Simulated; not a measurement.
# Ce4Ni4Ga4, PBE: a self-consistent calculation at fixed positions

Program: an electronic-structure code (development build), plane waves with its own PAW datasets. The cell is a known structure type with other elements put in, then strained and with its atoms displaced. It was generated, and needn't be a real material.

## Input

Lengths are in Å, energies in eV and positions fractional. Keys for the starting density, mixing and convergence are left out.

```yaml
crystal:
  lattice:
    - [7.117139, -0.13155, -0.065755]
    - [-0.082569, 4.326659, 0.00575]
    - [-0.07065, 0.009843, 7.844551]
  atoms:
    - { symbol: Ce, position: [0.011843, 0.284675, 0.198969] }
    - { symbol: Ce, position: [0.465741, 0.756283, 0.690903] }
    - { symbol: Ce, position: [0.520083, 0.250556, 0.320173] }
    - { symbol: Ce, position: [0.980814, 0.770132, 0.800183] }
    - { symbol: Ni, position: [0.79295, 0.238286, 0.576759] }
    - { symbol: Ni, position: [0.69843, 0.750979, 0.083352] }
    - { symbol: Ni, position: [0.292529, 0.236441, 0.937856] }
    - { symbol: Ni, position: [0.205129, 0.742176, 0.422565] }
    - { symbol: Ga, position: [0.200731, 0.236077, 0.58725] }
    - { symbol: Ga, position: [0.291688, 0.782435, 0.076252] }
    - { symbol: Ga, position: [0.693486, 0.232347, 0.925651] }
    - { symbol: Ga, position: [0.820064, 0.741109, 0.421419] }
kpoints:
  mp_grid: { grid: [3, 4, 3], shift: [0.5, 0.0, 0.5] }
magnetization:
  spin_polarized: false
scf:
  occupations: { method: fermi_dirac }
  lower_state_search: "off"
hamiltonian:
  pseudopotentials: { kind: paw }
  xc: pbe
basis:
  ecutwfc: 420
```

## Result

- Free energy: -64799.2709 eV per cell, -5399.9392 eV per atom (its zero depends on the PAW datasets)
- Energy extrapolated to zero smearing: -64798.8724 eV per cell
- Valence electrons: 172
- k-points at the start of the run: 19
- Spin: not polarised

Electrons near each atom are the smooth valence density's integral over a sphere (radii in Å: Ce 1.40, Ni 1.38, Ga 1.40). The spheres may overlap, only waves up to 11 Å⁻¹ are summed, and the values aren't ionic charges.

| Atom | Electrons |
|---|---|
| Ce 1 | 9.38 |
| Ce 2 | 9.38 |
| Ce 3 | 9.39 |
| Ce 4 | 9.37 |
| Ni 5 | 17.56 |
| Ni 6 | 17.50 |
| Ni 7 | 17.60 |
| Ni 8 | 17.58 |
| Ga 9 | 12.16 |
| Ga 10 | 12.20 |
| Ga 11 | 12.10 |
| Ga 12 | 12.15 |

Long-wave Fourier components of the smooth valence density, as the integral over the cell of the density times exp(-iG·r), in electrons:

| h k l | d, Å | Re | Im |
|---|---|---|---|
| 0 0 1 | 7.844 | -0.77 | -1.38 |
| 1 0 0 | 7.112 | 1.07 | -1.57 |
| 1 0 -1 | 5.317 | -18.6 | -0.75 |
| 1 0 1 | 5.222 | -16.9 | -1.16 |
| 0 1 0 | 4.324 | 5.13 | 0.05 |
| 0 0 2 | 3.922 | 38.4 | -2.55 |
| 0 1 1 | 3.790 | 26.2 | 3.06 |
| 0 1 -1 | 3.784 | -19.7 | -4.85 |
| 1 -1 0 | 3.758 | -3.32 | -3.25 |
| 1 1 0 | 3.635 | -0.60 | 0.17 |
| 2 0 0 | 3.556 | -57.4 | 0.24 |
| 1 0 -2 | 3.461 | -13.7 | -3.06 |
| 1 0 2 | 3.408 | 10.1 | -1.10 |
| 1 -1 -1 | 3.404 | 18.4 | -1.87 |

This state isn't known to be the ground state. Spin polarisation was switched off, and a magnetic state may lie much lower.
